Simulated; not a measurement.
# B3Ir4Eu2, r2SCAN: a self-consistent calculation at fixed positions

Program: an electronic-structure code (development build), plane waves with its own PAW datasets. The cell is a crystal's, with a point defect. It was generated, and needn't be a real material.

## Input

Lengths are in Å, energies in eV and positions fractional. Keys for the starting density, mixing and convergence are left out.

```yaml
crystal:
  lattice:
    - [0.054263, 4.722963, 2.978396]
    - [-0.040897, -4.811984, 3.116695]
    - [5.415493, 0.098859, -3.035687]
  atoms:
    - { symbol: B, position: [0.700193, 0.805961, 0.260827] }
    - { symbol: B, position: [0.083912, 0.475388, 0.263447] }
    - { symbol: B, position: [0.937093, 0.540729, 0.74048] }
    - { symbol: Ir, position: [0.74597, 0.504619, 0.000547] }
    - { symbol: Ir, position: [0.995245, 0.744204, 0.506771] }
    - { symbol: Ir, position: [0.266805, 0.520606, 0.017054] }
    - { symbol: Ir, position: [0.998519, 0.238692, 0.496736] }
    - { symbol: Eu, position: [0.382991, 0.13642, 0.251291] }
    - { symbol: Eu, position: [0.61538, 0.869185, 0.746539] }
kpoints:
  mp_grid: { grid: [4, 4, 4], shift: [0.0, 0.0, 0.5] }
magnetization:
  spin_polarized: false
scf:
  occupations: { method: fermi_dirac }
  lower_state_search: standard
hamiltonian:
  pseudopotentials: { kind: paw }
  xc: r2scan
basis:
  ecutwfc: 500
```

## Result

- Free energy: -65815.4928 eV per cell, -7312.8325 eV per atom (its zero depends on the PAW datasets)
- Energy extrapolated to zero smearing: -65815.3585 eV per cell
- Valence electrons: 111
- k-points at the start of the run: 32
- Spin: not polarised

Electrons near each atom are the smooth valence density's integral over a sphere (radii in Å: B 1.15, Ir 1.40, Eu 1.40). The spheres may overlap, only waves up to 11 Å⁻¹ are summed, and the values aren't ionic charges.

| Atom | Electrons |
|---|---|
| B 1 | 3.13 |
| B 2 | 2.99 |
| B 3 | 3.00 |
| Ir 4 | 16.15 |
| Ir 5 | 16.22 |
| Ir 6 | 16.26 |
| Ir 7 | 16.17 |
| Eu 8 | 14.64 |
| Eu 9 | 14.65 |

Long-wave Fourier components of the smooth valence density, as its integral over the cell times exp(-iG·r), in electrons:

| h k l | d, Å | Re | Im |
|---|---|---|---|
| 0 0 1 | 5.421 | -0.97 | -3.61 |
| 1 -1 0 | 4.765 | -0.53 | 1.38 |
| 0 1 -1 | 4.703 | -8.68 | 0.81 |
| 0 1 0 | 4.678 | -12.7 | 4.08 |
| 1 0 0 | 4.617 | 9.17 | 2.28 |
| 1 0 -1 | 4.565 | -10.2 | -1.76 |
| 1 -1 1 | 3.615 | -17.0 | -2.10 |
| 1 -1 -1 | 3.544 | 16.5 | 1.44 |
| 1 1 -1 | 3.047 | -0.54 | -1.25 |
| 0 1 -2 | 2.978 | -31.7 | -1.62 |
| 1 0 1 | 2.963 | -34.5 | 0.23 |
| 0 1 1 | 2.959 | -33.8 | 2.33 |
| 1 0 -2 | 2.922 | 31.9 | -0.24 |
| 1 -2 1 | 2.768 | 3.27 | -3.36 |

This state isn't known to be the ground state.
